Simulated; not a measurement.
# Pd9Sr5, a composed functional: a self-consistent calculation at fixed positions

Program: an electronic-structure code (development build), plane waves with its own PAW datasets. The cell is a known structure type with other elements put in, at an estimated volume. It was generated, and needn't be a real material.

## Input

Lengths are in Å, energies in eV and positions fractional. Keys for the starting density, mixing and convergence are left out.

```yaml
crystal:
  lattice:
    - [5.953399, 0.0, 0.0]
    - [-2.9767, 5.1558, 0.0]
    - [-2.9767, 1.7186, 12.049868]
  atoms:
    - { symbol: Pd, position: [0.124, 0.876, 0.372] }
    - { symbol: Pd, position: [0.876, 0.124, 0.628] }
    - { symbol: Pd, position: [0.0, 0.0, 0.0] }
    - { symbol: Pd, position: [0.237, 0.763, 0.1974] }
    - { symbol: Pd, position: [0.237, 0.2766, 0.1974] }
    - { symbol: Pd, position: [0.7234, 0.763, 0.1974] }
    - { symbol: Pd, position: [0.763, 0.237, 0.8026] }
    - { symbol: Pd, position: [0.2766, 0.237, 0.8026] }
    - { symbol: Pd, position: [0.763, 0.7234, 0.8026] }
    - { symbol: Sr, position: [0.3169, 0.6831, 0.9507] }
    - { symbol: Sr, position: [0.6831, 0.3169, 0.0493] }
    - { symbol: Sr, position: [0.5, 0.5, 0.5] }
    - { symbol: Sr, position: [0.2165, 0.7835, 0.6495] }
    - { symbol: Sr, position: [0.7835, 0.2165, 0.3505] }
kpoints:
  mp_grid: { grid: [4, 4, 2], shift: [0.5, 0.5, 0.5] }
magnetization:
  spin_polarized: false
scf:
  occupations: { method: fermi_dirac }
  lower_state_search: "off"
hamiltonian:
  pseudopotentials: { kind: paw }
  xc: { exchange: { rpw86: 0.25, rpbe: 0.75 }, correlation: lyp }
basis:
  ecutwfc: 420
```

## Result

- Free energy: -80681.2867 eV per cell, -5762.9491 eV per atom (its zero depends on the PAW datasets)
- Energy extrapolated to zero smearing: -80681.1804 eV per cell
- Valence electrons: 212
- k-points at the start of the run: 10
- Spin: not polarised

Electrons near each atom are the smooth valence density's integral over a sphere (radii in Å: Pd 1.40, Sr 1.40). The spheres may overlap, only waves up to 11 Å⁻¹ are summed, and the values aren't ionic charges.

| Atom | Electrons |
|---|---|
| Pd 1 | 17.17 |
| Pd 2 | 17.17 |
| Pd 3 | 17.13 |
| Pd 4 | 17.14 |
| Pd 5 | 17.14 |
| Pd 6 | 17.14 |
| Pd 7 | 17.14 |
| Pd 8 | 17.14 |
| Pd 9 | 17.14 |
| Sr 10 | 8.02 |
| Sr 11 | 8.02 |
| Sr 12 | 7.94 |
| Sr 13 | 8.00 |
| Sr 14 | 8.00 |

Long-wave Fourier components of the smooth valence density, as its integral over the cell times exp(-iG·r), in electrons:

| h k l | d, Å | Re | Im |
|---|---|---|---|
| 0 0 1 | 12.050 | 24.7 | 0.00 |
| 0 0 2 | 6.025 | -45.6 | 0.00 |
| 0 1 0 | 5.104 | 27.3 | 0.00 |
| 1 0 0 | 5.104 | 27.3 | 0.00 |
| 1 -1 -1 | 5.104 | 27.3 | 0.00 |
| 0 1 1 | 4.958 | 29.4 | 0.00 |
| 1 0 -1 | 4.958 | 29.4 | 0.00 |
| 1 -1 0 | 4.958 | 29.4 | 0.00 |
| 0 1 -1 | 4.478 | -29.0 | 0.00 |
| 1 0 1 | 4.478 | -29.0 | 0.00 |
| 1 -1 -2 | 4.478 | -29.1 | 0.00 |
| 0 1 2 | 4.198 | 5.20 | 0.00 |
| 1 0 -2 | 4.198 | 5.20 | 0.00 |
| 1 -1 1 | 4.198 | 5.21 | 0.00 |

This state isn't known to be the ground state.
